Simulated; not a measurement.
# Ca2In4P4, r2SCAN: a self-consistent calculation at fixed positions

Program: an electronic-structure code (development build), plane waves with its own PAW datasets. The cell is strained, with displaced atoms. It was generated, and needn't be a real material.

## Input

Lengths are in Å, energies in eV and positions fractional. Keys for the starting density, mixing and convergence are left out.

```yaml
crystal:
  lattice:
    - [2.023238, 3.513612, -0.05009]
    - [-1.979794, 3.488529, 0.0104]
    - [-0.261811, -0.09918, 17.191253]
  atoms:
    - { symbol: Ca, position: [0.013762, 0.035969, 0.493797] }
    - { symbol: Ca, position: [0.968407, 0.033714, 0.001243] }
    - { symbol: In, position: [0.664005, 0.685982, 0.330185] }
    - { symbol: In, position: [0.308638, 0.340938, 0.832625] }
    - { symbol: In, position: [0.669959, 0.62408, 0.183803] }
    - { symbol: In, position: [0.371576, 0.334836, 0.667956] }
    - { symbol: P, position: [0.352049, 0.342188, 0.397762] }
    - { symbol: P, position: [0.672921, 0.673318, 0.892523] }
    - { symbol: P, position: [0.377355, 0.310348, 0.11369] }
    - { symbol: P, position: [0.671369, 0.713843, 0.605911] }
kpoints:
  mp_grid: { grid: [5, 5, 1], shift: [0.5, 0.5, 0.5] }
magnetization:
  spin_polarized: false
scf:
  occupations: { method: fermi_dirac }
  lower_state_search: "off"
hamiltonian:
  pseudopotentials: { kind: paw }
  xc: r2scan
basis:
  ecutwfc: 500
```

## Result

- Free energy: -29134.2548 eV per cell, -2913.4255 eV per atom (its zero depends on the PAW datasets)
- Energy extrapolated to zero smearing: -29134.2546 eV per cell
- Valence electrons: 92
- k-points at the start of the run: 13
- Spin: not polarised

Electrons near each atom are the smooth valence density's integral over a sphere (radii in Å: Ca 1.40, In 1.40, P 1.39). The spheres may overlap, only waves up to 11 Å⁻¹ are summed, and the values aren't ionic charges.

| Atom | Electrons |
|---|---|
| Ca 1 | 8.46 |
| Ca 2 | 8.41 |
| In 3 | 11.61 |
| In 4 | 11.57 |
| In 5 | 11.60 |
| In 6 | 11.55 |
| P 7 | 4.66 |
| P 8 | 4.67 |
| P 9 | 4.59 |
| P 10 | 4.65 |

Long-wave Fourier components of the smooth valence density, as the integral over the cell of the density times exp(-iG·r), in electrons:

| h k l | d, Å | Re | Im |
|---|---|---|---|
| 0 0 1 | 17.184 | -1.21 | -1.16 |
| 0 0 2 | 8.592 | -4.71 | 1.72 |
| 0 0 3 | 5.728 | -0.29 | 2.64 |
| 0 0 4 | 4.296 | -11.1 | 2.55 |
| 1 1 0 | 3.501 | -7.64 | -1.02 |
| 1 0 0 | 3.493 | -10.8 | 2.08 |
| 0 1 0 | 3.456 | -10.1 | -3.12 |
| 1 0 -1 | 3.444 | -18.8 | 0.59 |
| 1 1 -1 | 3.438 | 22.2 | 1.82 |
| 0 0 5 | 3.437 | 2.58 | -4.59 |
| 1 1 1 | 3.423 | -20.6 | -0.18 |
| 0 1 1 | 3.402 | 18.1 | -0.72 |
| 1 0 1 | 3.401 | 21.8 | 0.76 |
| 0 1 -1 | 3.375 | -20.0 | -2.15 |

This state isn't known to be the ground state.
